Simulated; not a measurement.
# Pb3Nd, PBE: a self-consistent calculation at fixed positions

Program: an electronic-structure code (development build), plane waves with its own PAW datasets. The cell is a crystal's, with a point defect. It was generated, and needn't be a real material.

## Input

Lengths are in Å, energies in eV and positions fractional. Keys for the starting density, mixing and convergence are left out.

```yaml
crystal:
  lattice:
    - [4.929517, 0.001223, -0.024323]
    - [0.001223, 4.837084, 0.035287]
    - [-0.024323, 0.035287, 4.753801]
  atoms:
    - { symbol: Pb, position: [0.987001, 0.030246, 0.977253] }
    - { symbol: Pb, position: [0.989376, 0.5008, 0.504929] }
    - { symbol: Nd, position: [0.487436, 0.983707, 0.526595] }
    - { symbol: Pb, position: [0.469163, 0.504273, 0.952432] }
kpoints:
  mp_grid: { grid: [4, 4, 4], shift: [0.0, 0.5, 0.0] }
magnetization:
  spin_polarized: true
scf:
  occupations: { method: fermi_dirac }
hamiltonian:
  pseudopotentials: { kind: paw }
  xc: pbe
basis:
  ecutwfc: 420
```

## Result

- Free energy: -43051.4647 eV per cell, -10762.8662 eV per atom (its zero depends on the PAW datasets)
- Energy extrapolated to zero smearing: -43051.3847 eV per cell
- Valence electrons: 56
- k-points at the start of the run: 32
- Spin: collinear
- Total spin moment of the cell: about 3.6 μB

Electrons near each atom are the smooth valence density's integral over a sphere (radii in Å: Pb 1.40, Nd 1.40). The spheres may overlap, only waves up to 11 Å⁻¹ are summed, and the values aren't ionic charges. The spin moments are the program's own, from other spheres that don't overlap.

| Atom | Electrons | Spin moment, μB |
|---|---|---|
| Pb 1 | 12.09 | 0.01 |
| Pb 2 | 12.09 | 0.01 |
| Nd 3 | 11.62 | 3.41 |
| Pb 4 | 12.10 | 0.01 |

Long-wave Fourier components of the smooth valence density, as the integral over the cell of the density times exp(-iG·r), in electrons:

| h k l | d, Å | Re | Im |
|---|---|---|---|
| 1 0 0 | 4.929 | 0.77 | -1.28 |
| 0 1 0 | 4.837 | -0.85 | -0.64 |
| 0 0 1 | 4.753 | 0.21 | 6.64 |
| 1 1 0 | 3.453 | 0.86 | -1.43 |
| 1 -1 0 | 3.451 | 0.38 | 3.73 |
| 1 0 -1 | 3.439 | -1.06 | 1.45 |
| 0 1 1 | 3.415 | 1.21 | -2.45 |
| 1 0 1 | 3.405 | -0.14 | -3.12 |
| 0 1 -1 | 3.365 | 1.19 | -1.88 |
| 1 -1 -1 | 2.816 | 26.8 | 1.94 |
| 1 1 1 | 2.799 | 26.0 | 3.64 |
| 1 1 -1 | 2.789 | 26.0 | 0.07 |
| 1 -1 1 | 2.770 | 24.8 | 5.28 |
| 2 0 0 | 2.465 | 22.0 | 4.77 |

This state isn't known to be the ground state. An open f shell has many self-consistent states, and a run often ends in a higher one.
